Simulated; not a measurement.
# Co2P2S2, PBE0: a self-consistent calculation at fixed positions

Program: an electronic-structure code (development build), plane waves with its own PAW datasets. The cell is a known structure type with other elements put in, at an estimated volume. It was generated, and needn't be a real material.

## Input

Lengths are in Å, energies in eV and positions fractional. Keys for the starting density, mixing and convergence are left out.

```yaml
crystal:
  lattice:
    - [0.0, 0.0, 4.6135496]
    - [3.35690654, 0.0, 0.0]
    - [1.67845276, 5.79989122, -2.3067748]
  atoms:
    - { symbol: Co, position: [0.6232, 0.8768, 0.2464], spin: 3.0 }
    - { symbol: Co, position: [0.3768, 0.1232, 0.7536], spin: -3.0 }
    - { symbol: P, position: [0.235, 0.5, 0.0], spin: 0.0 }
    - { symbol: P, position: [0.765, 0.5, 0.0], spin: 0.0 }
    - { symbol: S, position: [0.212, 0.788, 0.424], spin: 0.0 }
    - { symbol: S, position: [0.788, 0.212, 0.576], spin: 0.0 }
kpoints:
  mp_grid: { grid: [4, 6, 3], shift: [0, 0, 0] }
magnetization:
  spin_polarized: true
scf:
  occupations: { method: fermi_dirac }
hamiltonian:
  pseudopotentials: { kind: paw }
  xc: pbe0
basis:
  ecutwfc: 420
```

## Result

- Free energy: -13565.4754 eV per cell, -2260.9126 eV per atom (its zero depends on the PAW datasets)
- Energy extrapolated to zero smearing: -13565.4669 eV per cell
- Valence electrons: 56
- k-points at the start of the run: 38
- Spin: collinear
- Total spin moment of the cell: about 0.0 μB

Electrons near each atom are the smooth valence density's integral over a sphere (radii in Å: Co 1.39, P 1.39, S 1.32). The spheres may overlap, only waves up to 11 Å⁻¹ are summed, and the values aren't ionic charges. The spin moments are the program's own, from other spheres that don't overlap.

| Atom | Electrons | Spin moment, μB |
|---|---|---|
| Co 1 | 16.44 | 2.31 |
| Co 2 | 16.44 | -2.31 |
| P 3 | 4.69 | 0.00 |
| P 4 | 4.69 | 0.00 |
| S 5 | 5.23 | 0.10 |
| S 6 | 5.23 | -0.10 |

Long-wave Fourier components of the smooth valence density, as its integral over the cell times exp(-iG·r), in electrons:

| h k l | d, Å | Re | Im |
|---|---|---|---|
| 0 0 1 | 5.800 | -0.33 | 0.00 |
| 1 0 0 | 4.287 | -18.2 | 0.00 |
| 1 0 -1 | 4.287 | -18.2 | 0.00 |
| 0 1 0 | 3.225 | 15.9 | 0.00 |
| 0 1 1 | 3.225 | 15.9 | 0.00 |
| 1 0 1 | 2.963 | 13.9 | 0.00 |
| 1 0 -2 | 2.963 | 13.9 | 0.00 |
| 0 0 2 | 2.900 | -18.6 | 0.00 |
| 1 1 0 | 2.714 | -19.6 | 0.00 |
| 1 -1 -1 | 2.714 | -19.6 | 0.00 |
| 0 1 2 | 2.535 | -19.9 | 0.00 |
| 0 1 -1 | 2.535 | -19.9 | 0.00 |
| 1 1 1 | 2.458 | -3.68 | 0.00 |
| 1 1 -1 | 2.458 | -3.68 | 0.00 |

This state isn't known to be the ground state. A hybrid can settle in a wrong state on a partly filled d or f shell, so these values are doubtful.
